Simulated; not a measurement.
# Pt4Ba2Zn8, r2SCAN: a self-consistent calculation at fixed positions

Program: an electronic-structure code (development build), plane waves with its own PAW datasets. The cell is a known structure type with other elements put in, at an estimated volume. It was generated, and needn't be a real material.

## Input

Lengths are in Å, energies in eV and positions fractional. Keys for the starting density, mixing and convergence are left out.

```yaml
crystal:
  lattice:
    - [7.742013, 0.0, 0.0]
    - [0.0, 7.742013, 0.0]
    - [0.0, 0.0, 4.126657]
  atoms:
    - { symbol: Pt, position: [0.27762, 0.27762, 0.0] }
    - { symbol: Pt, position: [0.22238, 0.77762, 0.5] }
    - { symbol: Pt, position: [0.72238, 0.72238, 0.0] }
    - { symbol: Pt, position: [0.77762, 0.22238, 0.5] }
    - { symbol: Ba, position: [0.0, 0.0, 0.0] }
    - { symbol: Ba, position: [0.5, 0.5, 0.5] }
    - { symbol: Zn, position: [0.84349, 0.4097, 0.0] }
    - { symbol: Zn, position: [0.0903, 0.34349, 0.5] }
    - { symbol: Zn, position: [0.15651, 0.5903, 0.0] }
    - { symbol: Zn, position: [0.9097, 0.65651, 0.5] }
    - { symbol: Zn, position: [0.34349, 0.0903, 0.5] }
    - { symbol: Zn, position: [0.5903, 0.15651, 0.0] }
    - { symbol: Zn, position: [0.65651, 0.9097, 0.5] }
    - { symbol: Zn, position: [0.4097, 0.84349, 0.0] }
kpoints:
  mp_grid: { grid: [3, 3, 4], shift: [0.0, 0.0, 0.5] }
magnetization:
  spin_polarized: false
scf:
  occupations: { method: gaussian, width: 0.0341 }
  lower_state_search: "off"
hamiltonian:
  pseudopotentials: { kind: paw }
  xc: r2scan
basis:
  ecutwfc: 500
```

## Result

- Free energy: -88689.2462 eV per cell, -6334.9462 eV per atom (its zero depends on the PAW datasets)
- Energy extrapolated to zero smearing: -88689.2445 eV per cell
- Valence electrons: 188
- k-points at the start of the run: 6
- Spin: not polarised

Electrons near each atom are the smooth valence density's integral over a sphere (radii in Å: Pt 1.40, Ba 1.40, Zn 1.40). The spheres may overlap, only waves up to 11 Å⁻¹ are summed, and the values aren't ionic charges.

| Atom | Electrons |
|---|---|
| Pt 1 | 17.24 |
| Pt 2 | 17.24 |
| Pt 3 | 17.24 |
| Pt 4 | 17.24 |
| Ba 5 | 7.48 |
| Ba 6 | 7.48 |
| Zn 7 | 11.37 |
| Zn 8 | 11.37 |
| Zn 9 | 11.37 |
| Zn 10 | 11.37 |
| Zn 11 | 11.37 |
| Zn 12 | 11.37 |
| Zn 13 | 11.37 |
| Zn 14 | 11.37 |

Long-wave Fourier components of the smooth valence density, as its integral over the cell times exp(-iG·r), in electrons:

| h k l | d, Å | Re | Im |
|---|---|---|---|
| 1 1 0 | 5.474 | -23.9 | 0.00 |
| 1 -1 0 | 5.474 | -23.9 | 0.00 |
| 0 2 0 | 3.871 | -38.5 | 0.00 |
| 2 0 0 | 3.871 | -38.5 | 0.00 |
| 0 1 1 | 3.642 | -10.2 | 0.00 |
| 0 1 -1 | 3.642 | -10.2 | 0.00 |
| 1 0 1 | 3.642 | -10.2 | 0.00 |
| 1 0 -1 | 3.642 | -10.2 | 0.00 |
| 1 2 0 | 3.462 | 7.16 | 0.00 |
| 1 -2 0 | 3.462 | -7.16 | 0.00 |
| 2 1 0 | 3.462 | 7.16 | 0.00 |
| 2 -1 0 | 3.462 | -7.16 | 0.00 |
| 1 1 1 | 3.295 | -14.2 | 0.00 |
| 1 1 -1 | 3.295 | -14.2 | 0.00 |

This state isn't known to be the ground state.
